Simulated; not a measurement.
# CdAl2S4, PBE: a self-consistent calculation at fixed positions

Program: an electronic-structure code (development build), plane waves with its own PAW datasets. The cell is a known structure type with other elements put in, at an estimated volume. It was generated, and needn't be a real material.

## Input

Lengths are in Å, energies in eV and positions fractional. Keys for the starting density, mixing and convergence are left out.

```yaml
crystal:
  lattice:
    - [0.0, 5.357913, 0.0]
    - [5.357913, 0.0, 0.0]
    - [2.678956, 2.678956, -5.30631]
  atoms:
    - { symbol: Cd, position: [0.0, 0.0, 0.0] }
    - { symbol: Al, position: [0.75, 0.25, 0.5] }
    - { symbol: S, position: [0.38, 0.39, 0.74] }
    - { symbol: S, position: [0.61, 0.12, 0.26] }
    - { symbol: S, position: [0.88, 0.87, 0.74] }
    - { symbol: S, position: [0.13, 0.62, 0.26] }
    - { symbol: Al, position: [0.5, 0.5, 0.0] }
kpoints:
  mp_grid: { grid: [4, 4, 4], shift: [0.0, 0.0, 0.5] }
magnetization:
  spin_polarized: false
scf:
  occupations: { method: fermi_dirac, width: 0.1061 }
  lower_state_search: "off"
hamiltonian:
  pseudopotentials: { kind: paw }
  xc: pbe
basis:
  ecutwfc: 420
```

## Result

- Free energy: -12943.9350 eV per cell, -1849.1336 eV per atom (its zero depends on the PAW datasets)
- Energy extrapolated to zero smearing: -12943.9350 eV per cell
- Valence electrons: 50
- k-points at the start of the run: 12
- Spin: not polarised

Electrons near each atom are the smooth valence density's integral over a sphere (radii in Å: Cd 1.40, Al 1.40, S 1.32). The spheres may overlap, only waves up to 11 Å⁻¹ are summed, and the values aren't ionic charges.

| Atom | Electrons |
|---|---|
| Cd 1 | 19.08 |
| Al 2 | 2.31 |
| S 3 | 5.47 |
| S 4 | 5.47 |
| S 5 | 5.47 |
| S 6 | 5.47 |
| Al 7 | 2.31 |

Long-wave Fourier components of the smooth valence density, as its integral over the cell times exp(-iG·r), in electrons:

| h k l | d, Å | Re | Im |
|---|---|---|---|
| 0 0 1 | 5.306 | 16.1 | 0.00 |
| 0 1 0 | 4.783 | 14.9 | -1.00 |
| 0 1 1 | 4.783 | 14.9 | 1.00 |
| 1 0 0 | 4.783 | 14.9 | 1.00 |
| 1 0 1 | 4.783 | 14.9 | -1.00 |
| 1 1 1 | 3.789 | 15.2 | 0.00 |
| 1 -1 0 | 3.789 | 15.2 | 0.00 |
| 1 1 0 | 3.083 | 14.7 | 11.2 |
| 1 1 2 | 3.083 | 14.7 | -11.2 |
| 1 -1 1 | 3.083 | 14.7 | 11.2 |
| 1 -1 -1 | 3.083 | 14.7 | -11.2 |
| 0 1 2 | 2.952 | 13.2 | -0.46 |
| 0 1 -1 | 2.952 | 13.2 | 0.46 |
| 1 0 2 | 2.952 | 13.2 | 0.46 |

This state isn't known to be the ground state.
